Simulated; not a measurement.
# C6NOH7, r2SCAN: a self-consistent calculation at fixed positions

Program: an electronic-structure code (development build), plane waves with its own PAW datasets. The system is an isolated atom, molecule or cluster in a periodic box.

## Input

Lengths are in Å, energies in eV and positions fractional. Keys for the starting density, mixing and convergence are left out.

```yaml
crystal:
  lattice:
    - [14.517727, 0.0, 0.0]
    - [0.0, 15.755383, 0.0]
    - [0.0, 0.0, 15.321475]
  atoms:
    - { symbol: C, position: [0.516572664, 0.456633983, 0.467861474] }
    - { symbol: "N", position: [0.512652608, 0.536254827, 0.448278188] }
    - { symbol: C, position: [0.54919484, 0.598501935, 0.491668478] }
    - { symbol: C, position: [0.596346608, 0.576355064, 0.573697285] }
    - { symbol: C, position: [0.601327318, 0.495400744, 0.593087167] }
    - { symbol: C, position: [0.572504383, 0.431566545, 0.547788446] }
    - { symbol: C, position: [0.479417739, 0.385194376, 0.406427465] }
    - { symbol: O, position: [0.379390002, 0.394701354, 0.411975445] }
    - { symbol: H, position: [0.540783346, 0.667959467, 0.477069918] }
    - { symbol: H, position: [0.621068133, 0.628342791, 0.61058819] }
    - { symbol: H, position: [0.63965257, 0.474399789, 0.658555994] }
    - { symbol: H, position: [0.567453706, 0.364875288, 0.564642798] }
    - { symbol: H, position: [0.508649247, 0.332040533, 0.421370495] }
    - { symbol: H, position: [0.499211659, 0.399943887, 0.341444006] }
    - { symbol: H, position: [0.36034743, 0.443550428, 0.387786367] }
kpoints:
  mp_grid: { grid: [1, 1, 1], shift: [0.0, 0.0, 0.0] }
magnetization:
  spin_polarized: false
scf:
  occupations: { method: fermi_dirac }
  lower_state_search: "off"
hamiltonian:
  pseudopotentials: { kind: paw }
  xc: r2scan
basis:
  ecutwfc: 500
```

## Result

- Free energy: -2571.9129 eV per cell, -171.4609 eV per atom (its zero depends on the PAW datasets)
- Energy extrapolated to zero smearing: -2571.9129 eV per cell
- Valence electrons: 42
- k-points at the start of the run: 1
- Spin: not polarised

Electrons near each atom are the smooth valence density's integral over a sphere (radii in Å: C 1.06, N 1.02, O 0.95, H 0.66). The spheres may overlap, only waves up to 11 Å⁻¹ are summed, and the values aren't ionic charges.

| Atom | Electrons |
|---|---|
| C 1 | 4.75 |
| N 2 | 5.66 |
| C 3 | 4.77 |
| C 4 | 4.77 |
| C 5 | 4.96 |
| C 6 | 4.72 |
| C 7 | 4.81 |
| O 8 | 6.01 |
| H 9 | 0.84 |
| H 10 | 0.91 |
| H 11 | 0.77 |
| H 12 | 0.88 |
| H 13 | 1.06 |
| H 14 | 0.93 |
| H 15 | 1.25 |

Long-wave Fourier components of the smooth valence density, as its integral over the cell times exp(-iG·r), in electrons:

| h k l | d, Å | Re | Im |
|---|---|---|---|
| 0 1 0 | 15.755 | -35.4 | -4.97 |
| 0 0 1 | 15.322 | -36.6 | -3.05 |
| 1 0 0 | 14.518 | -36.2 | 4.91 |
| 0 1 1 | 10.984 | 26.5 | 5.52 |
| 0 1 -1 | 10.984 | 35.1 | 1.84 |
| 1 1 0 | 10.676 | 26.2 | -0.73 |
| 1 -1 0 | 10.676 | 34.8 | -8.79 |
| 1 0 1 | 10.538 | 25.3 | -1.19 |
| 1 0 -1 | 10.538 | 38.2 | -7.63 |
| 1 1 1 | 8.759 | -14.2 | 0.59 |
| 1 1 -1 | 8.759 | -32.1 | 1.97 |
| 1 -1 1 | 8.759 | -28.3 | 3.57 |
| 1 -1 -1 | 8.759 | -32.4 | 10.7 |
| 0 2 0 | 7.878 | 19.5 | 7.31 |

This state isn't known to be the ground state.
